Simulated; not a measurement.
# IrK2Cl6, PBE +U with spin-orbit coupling: a self-consistent calculation at fixed positions

Program: an electronic-structure code (development build), plane waves with its own PAW datasets. The cell is a known structure type with other elements put in, at an estimated volume. It was generated, and needn't be a real material.

## Input

Lengths are in Å, energies in eV and positions fractional. Keys for the starting density, mixing and convergence are left out.

```yaml
crystal:
  lattice:
    - [0.0, 4.93722634, 4.93722634]
    - [4.93722634, 0.0, 4.93722634]
    - [4.93722634, 4.93722634, 0.0]
  atoms:
    - { symbol: Ir, position: [0.0, 0.0, 0.0] }
    - { symbol: K, position: [0.25, 0.25, 0.25] }
    - { symbol: K, position: [0.75, 0.75, 0.75] }
    - { symbol: Cl, position: [0.767131126, 0.232868874, 0.232868874] }
    - { symbol: Cl, position: [0.232868874, 0.767131126, 0.767131126] }
    - { symbol: Cl, position: [0.232868874, 0.767131126, 0.232868874] }
    - { symbol: Cl, position: [0.767131126, 0.232868874, 0.767131126] }
    - { symbol: Cl, position: [0.232868874, 0.232868874, 0.767131126] }
    - { symbol: Cl, position: [0.767131126, 0.767131126, 0.232868874] }
kpoints:
  mp_grid: { grid: [3, 3, 3], shift: [0.0, 0.0, 0.0] }
magnetization:
  noncollinear: true
  spin_orbit: true
scf:
  occupations: { method: fermi_dirac }
hamiltonian:
  pseudopotentials: { kind: paw_fr }
  xc: pbe
  hubbard:
    projectors: all-electron-ortho-atomic
    sites: [{ species: Ir, l: d, u_eff: 2.46 }]
    double_counting: amf
basis:
  ecutwfc: 420
```

## Result

- Free energy: -21531.3171 eV per cell, -2392.3686 eV per atom (its zero depends on the PAW datasets)
- Energy extrapolated to zero smearing: -21531.2539 eV per cell
- Valence electrons: 77
- k-points at the start of the run: 4
- Spin: spinor wavefunctions, with every site's spin moment under 0.01 μB

Electrons near each atom are the smooth valence density's integral over a sphere (radii in Å: Ir 1.40, K 1.40, Cl 1.28). The spheres may overlap, only waves up to 11 Å⁻¹ are summed, and the values aren't ionic charges.

| Atom | Electrons |
|---|---|
| Ir 1 | 16.16 |
| K 2 | 7.79 |
| K 3 | 7.79 |
| Cl 4 | 6.27 |
| Cl 5 | 6.27 |
| Cl 6 | 6.27 |
| Cl 7 | 6.27 |
| Cl 8 | 6.27 |
| Cl 9 | 6.27 |

Eigenvalues of the Hubbard occupation matrices (spin and orbital together):

- Ir 1 5d: 0.50 0.50 0.50 0.50 0.71 0.71 0.99 0.99 0.99 0.99

Long-wave Fourier components of the smooth valence density, as its integral over the cell times exp(-iG·r), in electrons:

| h k l | d, Å | Re | Im |
|---|---|---|---|
| 0 0 1 | 5.701 | 18.0 | 0.00 |
| 0 1 0 | 5.701 | 18.0 | 0.00 |
| 1 0 0 | 5.701 | 18.0 | 0.00 |
| 1 1 1 | 5.701 | 18.0 | 0.00 |
| 0 1 1 | 4.937 | 10.9 | 0.00 |
| 1 0 1 | 4.937 | 10.9 | 0.00 |
| 1 1 0 | 4.937 | 10.9 | 0.00 |
| 0 1 -1 | 3.491 | 14.3 | 0.00 |
| 1 0 -1 | 3.491 | 14.3 | 0.00 |
| 1 1 2 | 3.491 | 14.3 | 0.00 |
| 1 2 1 | 3.491 | 14.3 | 0.00 |
| 1 -1 0 | 3.491 | 14.3 | 0.00 |
| 2 1 1 | 3.491 | 14.3 | 0.00 |
| 0 1 2 | 2.977 | 9.00 | 0.00 |

A later search on this cell and these settings reached a state 22 meV per atom lower, so the state above isn't the ground state.
